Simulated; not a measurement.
# CsI, HSE06 with spin-orbit coupling: a self-consistent calculation at fixed positions

Program: an electronic-structure code (development build), plane waves with its own PAW datasets. The cell is a known structure type with other elements put in, at an estimated volume. It was generated, and needn't be a real material.

## Input

Lengths are in Å, energies in eV and positions fractional. Keys for the starting density, mixing and convergence are left out.

```yaml
crystal:
  lattice:
    - [0.0, 3.608599, 3.608599]
    - [3.608599, 0.0, 3.608599]
    - [3.608599, 3.608599, 0.0]
  atoms:
    - { symbol: Cs, position: [0.0, 0.0, 0.0] }
    - { symbol: I, position: [0.5, 0.5, 0.5] }
kpoints:
  mp_grid: { grid: [3, 3, 3], shift: [0, 0, 0] }
magnetization:
  noncollinear: true
  spin_orbit: true
scf:
  occupations: { method: fermi_dirac, width: 0.012 }
hamiltonian:
  pseudopotentials: { kind: paw_fr }
  xc: hse06
basis:
  ecutwfc: 420
```

## Result

The hybrid ran on the mesh above. Its free energy and density were then corrected to a 4×4×4 mesh, by adding the change that a PBE run showed between the two meshes.

- Free energy: -13192.5257 eV per cell, -6596.2629 eV per atom (its zero depends on the PAW datasets)
- Valence electrons: 26
- k-points at the start of the run: 4
- Spin: spinor wavefunctions, with every site's spin moment under 0.01 μB

Electrons near each atom are the smooth valence density's integral over a sphere (radii in Å: Cs 1.40, I 1.40). The spheres may overlap, only waves up to 11 Å⁻¹ are summed, and the values aren't ionic charges.

| Atom | Electrons |
|---|---|
| Cs 1 | 6.73 |
| I 2 | 15.20 |

Long-wave Fourier components of the smooth valence density, as its integral over the cell times exp(-iG·r), in electrons:

| h k l | d, Å | Re | Im |
|---|---|---|---|
| 0 1 0 | 4.167 | -7.91 | 0.00 |
| 1 0 0 | 4.167 | -7.91 | 0.00 |
| 0 0 1 | 4.167 | -7.91 | 0.00 |
| 1 1 1 | 4.167 | -7.91 | 0.00 |
| 1 1 0 | 3.609 | 15.9 | 0.00 |
| 0 1 1 | 3.609 | 15.9 | 0.00 |
| 1 0 1 | 3.609 | 15.9 | 0.00 |
| 0 1 -1 | 2.552 | 10.6 | 0.00 |
| 1 0 -1 | 2.552 | 10.6 | 0.00 |
| 1 -1 0 | 2.552 | 10.6 | 0.00 |
| 1 2 1 | 2.552 | 10.6 | 0.00 |
| 2 1 1 | 2.552 | 10.6 | 0.00 |
| 1 1 2 | 2.552 | 10.6 | 0.00 |
| 0 2 1 | 2.176 | -6.09 | 0.00 |

This state isn't known to be the ground state.
